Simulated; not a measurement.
# Au2Br6Cs2, PBE: a self-consistent calculation at fixed positions

Program: an electronic-structure code (development build), plane waves with its own PAW datasets. The cell is strained, with displaced atoms. It was generated, and needn't be a real material.

## Input

Lengths are in Å, energies in eV and positions fractional. Keys for the starting density, mixing and convergence are left out.

```yaml
crystal:
  lattice:
    - [0.000833, 7.83664, -0.028492]
    - [7.858996, 0.000833, 0.017554]
    - [3.917124, 3.939498, -5.770908]
  atoms:
    - { symbol: Au, position: [0.004353, 0.012119, 0.017179] }
    - { symbol: Au, position: [0.516293, 0.522148, 0.962392] }
    - { symbol: Br, position: [0.209564, 0.216782, 0.998448] }
    - { symbol: Br, position: [0.258653, 0.767943, 0.973342] }
    - { symbol: Br, position: [0.795319, 0.825549, 0.957752] }
    - { symbol: Br, position: [0.794628, 0.219293, 0.987176] }
    - { symbol: Br, position: [0.688451, 0.704246, 0.577907] }
    - { symbol: Br, position: [0.288691, 0.279683, 0.44837] }
    - { symbol: Cs, position: [0.756661, 0.239655, 0.524859] }
    - { symbol: Cs, position: [0.199458, 0.710514, 0.575354] }
kpoints:
  mp_grid: { grid: [3, 3, 3], shift: [0.0, 0.5, 0.0] }
magnetization:
  spin_polarized: false
scf:
  occupations: { method: fermi_dirac }
  lower_state_search: "off"
hamiltonian:
  pseudopotentials: { kind: paw }
  xc: pbe
basis:
  ecutwfc: 420
```

## Result

- Free energy: -54346.3355 eV per cell, -5434.6336 eV per atom (its zero depends on the PAW datasets)
- Energy extrapolated to zero smearing: -54346.3308 eV per cell
- Valence electrons: 98
- k-points at the start of the run: 14
- Spin: not polarised

Electrons near each atom are the smooth valence density's integral over a sphere (radii in Å: Au 1.40, Br 1.40, Cs 1.40). The spheres may overlap, only waves up to 11 Å⁻¹ are summed, and the values aren't ionic charges.

| Atom | Electrons |
|---|---|
| Au 1 | 18.10 |
| Au 2 | 17.85 |
| Br 3 | 6.40 |
| Br 4 | 6.01 |
| Br 5 | 6.07 |
| Br 6 | 6.18 |
| Br 7 | 6.31 |
| Br 8 | 6.01 |
| Cs 9 | 6.67 |
| Cs 10 | 6.68 |

Long-wave Fourier components of the smooth valence density, as its integral over the cell times exp(-iG·r), in electrons:

| h k l | d, Å | Re | Im |
|---|---|---|---|
| 0 1 0 | 6.508 | 1.71 | 0.27 |
| 1 0 1 | 6.503 | 2.02 | -4.24 |
| 0 1 1 | 6.481 | 0.56 | -4.13 |
| 1 0 0 | 6.460 | 3.19 | 0.98 |
| 0 0 1 | 5.765 | 31.9 | 9.70 |
| 1 1 1 | 5.550 | 31.7 | -2.73 |
| 1 -1 0 | 5.548 | 31.4 | 5.26 |
| 1 -1 1 | 4.014 | 28.5 | 3.21 |
| 1 1 2 | 4.002 | 28.2 | -3.91 |
| 1 1 0 | 3.994 | 30.7 | -3.18 |
| 1 -1 -1 | 3.981 | 29.5 | 3.77 |
| 0 2 1 | 3.929 | 30.0 | -4.76 |
| 2 0 1 | 3.918 | 29.3 | -0.82 |
| 1 0 2 | 3.461 | 4.43 | -7.57 |

This state isn't known to be the ground state.
